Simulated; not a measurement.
# As6Sn2, r2SCAN: a self-consistent calculation at fixed positions

Program: an electronic-structure code (development build), plane waves with its own PAW datasets. The cell is a known structure type with other elements put in, then strained and with its atoms displaced. It was generated, and needn't be a real material.

## Input

Lengths are in Å, energies in eV and positions fractional. Keys for the starting density, mixing and convergence are left out.

```yaml
crystal:
  lattice:
    - [3.80779, 2.055775, 3.569968]
    - [-4.015578, 2.194206, 3.704586]
    - [0.015991, -4.164737, 3.585462]
  atoms:
    - { symbol: As, position: [0.772682, 0.255594, 0.76941] }
    - { symbol: As, position: [0.775153, 0.784983, 0.20724] }
    - { symbol: As, position: [0.223173, 0.807302, 0.78318] }
    - { symbol: As, position: [0.247019, 0.758601, 0.176891] }
    - { symbol: As, position: [0.717329, 0.211926, 0.180184] }
    - { symbol: As, position: [0.200837, 0.210708, 0.785935] }
    - { symbol: Sn, position: [0.282179, 0.230686, 0.26865] }
    - { symbol: Sn, position: [0.813989, 0.71163, 0.698345] }
kpoints:
  mp_grid: { grid: [3, 3, 4], shift: [0.5, 0.5, 0.0] }
magnetization:
  spin_polarized: false
scf:
  occupations: { method: fermi_dirac, width: 0.1114 }
  lower_state_search: "off"
hamiltonian:
  pseudopotentials: { kind: paw }
  xc: r2scan
basis:
  ecutwfc: 500
```

## Result

- Free energy: -41262.3473 eV per cell, -5157.7934 eV per atom (its zero depends on the PAW datasets)
- Energy extrapolated to zero smearing: -41262.3062 eV per cell
- Valence electrons: 118
- k-points at the start of the run: 19
- Spin: not polarised

Electrons near each atom are the smooth valence density's integral over a sphere (radii in Å: As 1.40, Sn 1.40). The spheres may overlap, only waves up to 11 Å⁻¹ are summed, and the values aren't ionic charges.

| Atom | Electrons |
|---|---|
| As 1 | 14.29 |
| As 2 | 14.05 |
| As 3 | 14.46 |
| As 4 | 14.25 |
| As 5 | 14.40 |
| As 6 | 14.21 |
| Sn 7 | 12.31 |
| Sn 8 | 12.29 |

Long-wave Fourier components of the smooth valence density, as its integral over the cell times exp(-iG·r), in electrons:

| h k l | d, Å | Re | Im |
|---|---|---|---|
| 0 1 0 | 5.831 | 12.8 | -0.62 |
| 1 0 0 | 5.546 | 9.82 | -0.45 |
| 0 0 1 | 5.404 | 16.9 | 1.77 |
| 0 1 1 | 4.218 | 8.41 | -2.88 |
| 1 0 1 | 4.153 | 3.28 | 10.5 |
| 1 1 0 | 4.139 | 4.72 | 0.83 |
| 1 -1 0 | 3.908 | -4.38 | -12.5 |
| 0 1 -1 | 3.751 | -0.10 | 2.24 |
| 1 0 -1 | 3.639 | -3.38 | -14.6 |
| 1 1 1 | 3.618 | 29.1 | 4.19 |
| 1 -1 1 | 3.188 | -4.40 | -0.72 |
| 1 -1 -1 | 3.146 | -15.9 | 2.79 |
| 1 1 -1 | 3.031 | -4.77 | -2.99 |
| 0 2 0 | 2.916 | -68.3 | -2.31 |

This state isn't known to be the ground state.
